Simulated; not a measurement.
# Os4Se8, a composed functional +U: a self-consistent calculation at fixed positions

Program: an electronic-structure code (development build), plane waves with its own PAW datasets. The cell is strained, with displaced atoms. It was generated, and needn't be a real material.

## Input

Lengths are in Å, energies in eV and positions fractional. Keys for the starting density, mixing and convergence are left out.

```yaml
crystal:
  lattice:
    - [5.903538, 0.010677, 0.0114]
    - [0.010677, 5.970606, -0.044568]
    - [0.0114, -0.044568, 5.886519]
  atoms:
    - { symbol: Os, position: [0.995496, 0.998043, 0.000189] }
    - { symbol: Os, position: [0.508003, 0.008888, 0.49579] }
    - { symbol: Os, position: [0.500869, 0.49308, 0.999384] }
    - { symbol: Os, position: [0.996962, 0.510987, 0.496924] }
    - { symbol: Se, position: [0.383009, 0.379591, 0.384214] }
    - { symbol: Se, position: [0.119301, 0.615649, 0.886026] }
    - { symbol: Se, position: [0.877702, 0.120481, 0.614033] }
    - { symbol: Se, position: [0.614999, 0.885702, 0.120823] }
    - { symbol: Se, position: [0.620317, 0.615069, 0.615934] }
    - { symbol: Se, position: [0.877072, 0.383274, 0.116713] }
    - { symbol: Se, position: [0.116489, 0.88316, 0.380762] }
    - { symbol: Se, position: [0.385235, 0.12258, 0.877654] }
kpoints:
  mp_grid: { grid: [3, 3, 3], shift: [0.5, 0.0, 0.5] }
magnetization:
  spin_polarized: false
scf:
  occupations: { method: fermi_dirac }
  lower_state_search: "off"
hamiltonian:
  pseudopotentials: { kind: paw }
  xc:
    exchange: { pbe: { weight: 1.0, kappa: 0.556, mu: 0.1639 } }
    correlation: lda
  hubbard:
    projectors: all-electron-ortho-atomic
    sites: [{ species: Os, l: d, u_eff: 1.15 }]
basis:
  ecutwfc: 420
```

## Result

- Free energy: -89323.9532 eV per cell, -7443.6628 eV per atom (its zero depends on the PAW datasets)
- Energy extrapolated to zero smearing: -89323.9516 eV per cell
- Valence electrons: 192
- k-points at the start of the run: 14
- Spin: not polarised

Electrons near each atom are the smooth valence density's integral over a sphere (radii in Å: Os 1.40, Se 1.40). The spheres may overlap, only waves up to 11 Å⁻¹ are summed, and the values aren't ionic charges.

| Atom | Electrons |
|---|---|
| Os 1 | 15.16 |
| Os 2 | 15.25 |
| Os 3 | 15.21 |
| Os 4 | 15.21 |
| Se 5 | 15.39 |
| Se 6 | 15.37 |
| Se 7 | 15.39 |
| Se 8 | 15.39 |
| Se 9 | 15.37 |
| Se 10 | 15.40 |
| Se 11 | 15.38 |
| Se 12 | 15.39 |

Eigenvalues of the Hubbard occupation matrices (for one spin):

- Os 1 5d: 0.50 0.50 0.86 0.87 0.92
- Os 2 5d: 0.51 0.51 0.86 0.86 0.91
- Os 3 5d: 0.51 0.51 0.86 0.86 0.91
- Os 4 5d: 0.50 0.51 0.86 0.87 0.91

Long-wave Fourier components of the smooth valence density, as its integral over the cell times exp(-iG·r), in electrons:

| h k l | d, Å | Re | Im |
|---|---|---|---|
| 0 1 0 | 5.970 | -0.35 | -1.45 |
| 1 0 0 | 5.904 | -0.82 | 2.28 |
| 0 0 1 | 5.886 | -0.51 | -1.01 |
| 0 1 -1 | 4.223 | -1.36 | 0.69 |
| 1 1 0 | 4.205 | 0.22 | 3.66 |
| 1 -1 0 | 4.190 | -0.73 | -2.43 |
| 1 0 1 | 4.176 | 0.32 | -1.25 |
| 0 1 1 | 4.160 | 0.26 | -1.06 |
| 1 0 -1 | 4.160 | -0.10 | -0.53 |
| 1 -1 1 | 3.435 | 3.41 | 1.27 |
| 1 1 -1 | 3.434 | 4.49 | -0.39 |
| 1 1 1 | 3.409 | 3.69 | -0.35 |
| 1 -1 -1 | 3.392 | 3.05 | 0.14 |
| 0 2 0 | 2.985 | 44.3 | -1.32 |

This state isn't known to be the ground state.
